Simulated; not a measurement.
# Rh4Eu2, PBE: a self-consistent calculation at fixed positions

Program: an electronic-structure code (development build), plane waves with its own PAW datasets. The cell is strained, with displaced atoms. It was generated, and needn't be a real material.

## Input

Lengths are in Å, energies in eV and positions fractional. Keys for the starting density, mixing and convergence are left out.

```yaml
crystal:
  lattice:
    - [-0.038718, 3.846489, 3.813012]
    - [3.696853, -0.05102, 3.825314]
    - [3.635876, 3.797814, 0.009958]
  atoms:
    - { symbol: Rh, position: [0.633646, 0.608024, 0.626967], spin: 3.59 }
    - { symbol: Rh, position: [0.133569, 0.618267, 0.629333], spin: 3.59 }
    - { symbol: Rh, position: [0.620344, 0.626434, 0.118338], spin: 3.59 }
    - { symbol: Rh, position: [0.63117, 0.112336, 0.633244], spin: 3.59 }
    - { symbol: Eu, position: [0.009182, 0.010831, 0.990073], spin: 0.0 }
    - { symbol: Eu, position: [0.238926, 0.245438, 0.2548], spin: 0.0 }
kpoints:
  mp_grid: { grid: [4, 4, 4], shift: [0.0, 0.0, 0.0] }
magnetization:
  spin_polarized: true
scf:
  occupations: { method: fermi_dirac }
  lower_state_search: "off"
hamiltonian:
  pseudopotentials: { kind: paw }
  xc: pbe
basis:
  ecutwfc: 420
```

## Result

- Free energy: -43147.3121 eV per cell, -7191.2187 eV per atom (its zero depends on the PAW datasets)
- Valence electrons: 102
- Spin: collinear
- Total spin moment of the cell: about -12.6 μB

Electrons near each atom are the smooth valence density's integral over a sphere (radii in Å: Rh 1.40, Eu 1.40). The spheres may overlap, only waves up to 11 Å⁻¹ are summed, and the values aren't ionic charges. The spin moments are the program's own, from other spheres that don't overlap.

| Atom | Electrons | Spin moment, μB |
|---|---|---|
| Rh 1 | 16.37 | 0.22 |
| Rh 2 | 16.36 | 0.22 |
| Rh 3 | 16.37 | 0.22 |
| Rh 4 | 16.36 | 0.22 |
| Eu 5 | 14.92 | -6.56 |
| Eu 6 | 14.92 | -6.55 |

Long-wave Fourier components of the smooth valence density, as its integral over the cell times exp(-iG·r), in electrons:

| h k l | d, Å | Re | Im |
|---|---|---|---|
| 0 1 0 | 4.414 | -6.78 | 5.09 |
| 1 0 0 | 4.394 | -5.59 | 5.94 |
| 1 1 1 | 4.334 | -7.67 | -7.08 |
| 0 0 1 | 4.319 | -5.66 | 8.59 |
| 1 0 1 | 3.847 | -1.87 | -0.40 |
| 1 1 0 | 3.814 | 0.51 | -2.58 |
| 0 1 1 | 3.685 | 0.61 | 0.00 |
| 0 1 -1 | 2.709 | 17.3 | 0.43 |
| 2 1 1 | 2.708 | 17.2 | 1.60 |
| 1 -1 0 | 2.697 | 17.3 | 1.35 |
| 1 2 1 | 2.658 | 17.0 | -1.82 |
| 1 0 -1 | 2.642 | 16.8 | -0.07 |
| 1 1 2 | 2.626 | 16.8 | -2.15 |
| 1 -1 1 | 2.328 | 18.8 | -18.7 |

This state isn't known to be the ground state.
